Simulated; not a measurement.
# Er2Ge2Ti2, r2SCAN: a self-consistent calculation at fixed positions

Program: an electronic-structure code (development build), plane waves with its own PAW datasets. The cell matches entry 1526900 of the Crystallography Open Database, at 0.980 times its volume per atom.

## Input

Lengths are in Å, energies in eV and positions fractional. Keys for the starting density, mixing and convergence are left out.

```yaml
crystal:
  lattice:
    - [3.974289, 0.0, 0.0]
    - [0.0, 3.974289, 0.0]
    - [0.0, 0.0, 7.471783]
  atoms:
    - { symbol: Er, position: [0.25, 0.25, 0.657] }
    - { symbol: Er, position: [0.75, 0.75, 0.343] }
    - { symbol: Ge, position: [0.25, 0.25, 0.254] }
    - { symbol: Ge, position: [0.75, 0.75, 0.746] }
    - { symbol: Ti, position: [0.75, 0.25, 0.0] }
    - { symbol: Ti, position: [0.25, 0.75, 0.0] }
kpoints:
  mp_grid: { grid: [5, 5, 3], shift: [0.0, 0.0, 0.5] }
magnetization:
  spin_polarized: false
scf:
  occupations: { method: fermi_dirac, width: 0.0181 }
  lower_state_search: "off"
hamiltonian:
  pseudopotentials: { kind: paw }
  xc: r2scan
basis:
  ecutwfc: 500
```

## Result

- Free energy: -37811.2193 eV per cell, -6301.8699 eV per atom (its zero depends on the PAW datasets)
- Energy extrapolated to zero smearing: -37811.1892 eV per cell
- Valence electrons: 96
- k-points at the start of the run: 12
- Spin: not polarised

Electrons near each atom are the smooth valence density's integral over a sphere (radii in Å: Er 1.40, Ge 1.40, Ti 1.40). The spheres may overlap, only waves up to 11 Å⁻¹ are summed, and the values aren't ionic charges.

| Atom | Electrons |
|---|---|
| Er 1 | 20.05 |
| Er 2 | 20.05 |
| Ge 3 | 13.30 |
| Ge 4 | 13.30 |
| Ti 5 | 10.91 |
| Ti 6 | 10.91 |

Long-wave Fourier components of the smooth valence density, as its integral over the cell times exp(-iG·r), in electrons:

| h k l | d, Å | Re | Im |
|---|---|---|---|
| 0 0 1 | 7.472 | -1.09 | 0.00 |
| 0 0 2 | 3.736 | -17.9 | 0.00 |
| 0 1 1 | 3.509 | 5.43 | 0.00 |
| 0 1 -1 | 3.509 | -5.43 | 0.00 |
| 1 0 1 | 3.509 | 5.43 | 0.00 |
| 1 0 -1 | 3.509 | -5.43 | 0.00 |
| 1 1 0 | 2.810 | -32.9 | 0.00 |
| 1 -1 0 | 2.810 | 32.9 | 0.00 |
| 0 1 2 | 2.722 | -23.9 | 0.00 |
| 0 1 -2 | 2.722 | 23.9 | 0.00 |
| 1 0 2 | 2.722 | -23.9 | 0.00 |
| 1 0 -2 | 2.722 | 23.9 | 0.00 |
| 1 1 1 | 2.630 | 28.0 | 0.00 |
| 1 1 -1 | 2.630 | 28.0 | 0.00 |

A later search on this cell and these settings reached a state 21 meV per atom lower, so the state above isn't the ground state.
